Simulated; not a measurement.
# O8P2H4Rb2, PBE: a self-consistent calculation at fixed positions

Program: an electronic-structure code (development build), plane waves with its own PAW datasets. The cell is strained, with displaced atoms. It was generated, and needn't be a real material.

## Input

Lengths are in Å, energies in eV and positions fractional. Keys for the starting density, mixing and convergence are left out.

```yaml
crystal:
  lattice:
    - [-0.025826, 5.235064, 3.512671]
    - [-0.024683, -5.240864, 3.52122]
    - [5.31419, 0.002322, -3.554608]
  atoms:
    - { symbol: O, position: [0.278533, 0.041925, 0.077351] }
    - { symbol: O, position: [0.996231, 0.232349, 0.971721] }
    - { symbol: O, position: [0.944921, 0.240075, 0.451752] }
    - { symbol: O, position: [0.78794, 0.527668, 0.568041] }
    - { symbol: P, position: [0.002919, 0.012667, 0.002878] }
    - { symbol: P, position: [0.765167, 0.253296, 0.525093] }
    - { symbol: H, position: [0.266382, 0.913387, 0.896899] }
    - { symbol: H, position: [0.005126, 0.367289, 0.089459] }
    - { symbol: H, position: [0.110503, 0.240424, 0.575982] }
    - { symbol: H, position: [0.665637, 0.495221, 0.404671] }
    - { symbol: Rb, position: [0.498051, 0.519684, 0.997959] }
    - { symbol: Rb, position: [0.266459, 0.79112, 0.507212] }
    - { symbol: O, position: [0.981886, 0.042175, 0.226139] }
    - { symbol: O, position: [0.792459, 0.725046, 0.766109] }
    - { symbol: O, position: [0.506234, 0.036249, 0.264091] }
    - { symbol: O, position: [0.754995, 0.206478, 0.72491] }
kpoints:
  mp_grid: { grid: [4, 4, 4], shift: [0.5, 0.0, 0.0] }
magnetization:
  spin_polarized: false
scf:
  occupations: { method: gaussian, width: 0.0182 }
  lower_state_search: "off"
hamiltonian:
  pseudopotentials: { kind: paw }
  xc: pbe
basis:
  ecutwfc: 420
```

## Result

- Free energy: -12631.5166 eV per cell, -789.4698 eV per atom (its zero depends on the PAW datasets)
- Energy extrapolated to zero smearing: -12631.5163 eV per cell
- Valence electrons: 80
- k-points at the start of the run: 32
- Spin: not polarised

Electrons near each atom are the smooth valence density's integral over a sphere (radii in Å: O 0.95, P 1.39, H 0.66, Rb 1.40). The spheres may overlap, only waves up to 11 Å⁻¹ are summed, and the values aren't ionic charges.

| Atom | Electrons |
|---|---|
| O 1 | 5.98 |
| O 2 | 6.26 |
| O 3 | 6.21 |
| O 4 | 6.16 |
| P 5 | 10.43 |
| P 6 | 11.10 |
| H 7 | 0.73 |
| H 8 | 1.21 |
| H 9 | 0.79 |
| H 10 | 1.01 |
| Rb 11 | 7.49 |
| Rb 12 | 7.49 |
| O 13 | 6.07 |
| O 14 | 5.99 |
| O 15 | 5.95 |
| O 16 | 6.09 |

Long-wave Fourier components of the smooth valence density, as its integral over the cell times exp(-iG·r), in electrons:

| h k l | d, Å | Re | Im |
|---|---|---|---|
| 0 0 1 | 5.288 | 0.10 | -0.24 |
| 1 -1 0 | 5.238 | -1.53 | 0.54 |
| 0 1 -1 | 5.141 | 10.1 | 10.8 |
| 1 0 -1 | 5.135 | 10.6 | -10.9 |
| 0 1 0 | 5.090 | 10.3 | -11.3 |
| 1 0 0 | 5.083 | 9.66 | 9.64 |
| 1 -1 -1 | 3.722 | 17.0 | 2.22 |
| 1 -1 1 | 3.721 | 20.6 | 1.58 |
| 1 1 -1 | 3.517 | 0.53 | 0.44 |
| 0 1 -2 | 3.035 | -10.7 | -2.61 |
| 1 0 -2 | 3.034 | 5.05 | -11.1 |
| 1 -2 1 | 3.006 | 6.40 | -14.6 |
| 0 1 1 | 3.003 | 1.20 | -13.8 |
| 2 -1 -1 | 3.003 | -12.2 | 3.64 |

This state isn't known to be the ground state.
